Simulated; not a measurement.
# Ho4Ga4Ge4, PBE: a self-consistent calculation at fixed positions

Program: an electronic-structure code (development build), plane waves with its own PAW datasets. The cell is a known structure type with other elements put in, then strained and with its atoms displaced. It was generated, and needn't be a real material.

## Input

Lengths are in Å, energies in eV and positions fractional. Keys for the starting density, mixing and convergence are left out.

```yaml
crystal:
  lattice:
    - [4.180966, -0.055499, 0.033729]
    - [-2.138546, 3.811585, -0.044431]
    - [0.138227, -0.130451, 16.661605]
  atoms:
    - { symbol: Ho, position: [0.018495, 0.995031, 0.25567] }
    - { symbol: Ho, position: [0.999651, 0.005995, 0.746077] }
    - { symbol: Ga, position: [0.292424, 0.581465, 0.140169] }
    - { symbol: Ga, position: [0.64189, 0.348859, 0.644824] }
    - { symbol: Ga, position: [0.319648, 0.634166, 0.36212] }
    - { symbol: Ga, position: [0.624393, 0.272203, 0.849801] }
    - { symbol: Ge, position: [0.350726, 0.620216, 0.62023] }
    - { symbol: Ge, position: [0.6654, 0.332354, 0.128479] }
    - { symbol: Ge, position: [0.270543, 0.624457, 0.89322] }
    - { symbol: Ge, position: [0.649158, 0.278348, 0.380756] }
    - { symbol: Ho, position: [0.021008, 0.983038, 0.999519] }
    - { symbol: Ho, position: [0.073491, 0.008149, 0.488612] }
kpoints:
  mp_grid: { grid: [5, 5, 1], shift: [0.5, 0.5, 0.5] }
magnetization:
  spin_polarized: false
scf:
  occupations: { method: fermi_dirac }
  lower_state_search: "off"
hamiltonian:
  pseudopotentials: { kind: paw }
  xc: pbe
basis:
  ecutwfc: 420
```

## Result

- Free energy: -77585.6412 eV per cell, -6465.4701 eV per atom (its zero depends on the PAW datasets)
- Energy extrapolated to zero smearing: -77584.2762 eV per cell
- Valence electrons: 192
- k-points at the start of the run: 13
- Spin: not polarised

Electrons near each atom are the smooth valence density's integral over a sphere (radii in Å: Ho 1.40, Ga 1.40, Ge 1.40). The spheres may overlap, only waves up to 11 Å⁻¹ are summed, and the values aren't ionic charges.

| Atom | Electrons |
|---|---|
| Ho 1 | 18.99 |
| Ho 2 | 18.97 |
| Ga 3 | 12.25 |
| Ga 4 | 12.34 |
| Ga 5 | 12.27 |
| Ga 6 | 12.18 |
| Ge 7 | 13.19 |
| Ge 8 | 13.13 |
| Ge 9 | 13.05 |
| Ge 10 | 13.20 |
| Ho 11 | 18.93 |
| Ho 12 | 18.94 |

Long-wave Fourier components of the smooth valence density, as its integral over the cell times exp(-iG·r), in electrons:

| h k l | d, Å | Re | Im |
|---|---|---|---|
| 0 0 1 | 16.659 | -1.48 | -1.89 |
| 0 0 2 | 8.329 | -7.15 | 2.84 |
| 0 0 3 | 5.553 | 4.11 | -4.19 |
| 0 0 4 | 4.165 | -17.0 | 9.76 |
| 0 1 0 | 3.783 | 16.0 | -10.1 |
| 0 1 -1 | 3.700 | -3.30 | 1.67 |
| 1 -1 0 | 3.699 | 23.7 | -8.06 |
| 0 1 1 | 3.677 | -0.73 | 1.82 |
| 1 -1 1 | 3.627 | -2.66 | 3.21 |
| 1 0 0 | 3.619 | 19.2 | -15.9 |
| 1 -1 -1 | 3.595 | -4.09 | 1.06 |
| 1 0 1 | 3.542 | 2.36 | -1.27 |
| 1 0 -1 | 3.531 | 9.09 | 5.12 |
| 0 1 -2 | 3.463 | 2.01 | -6.80 |

This state isn't known to be the ground state.
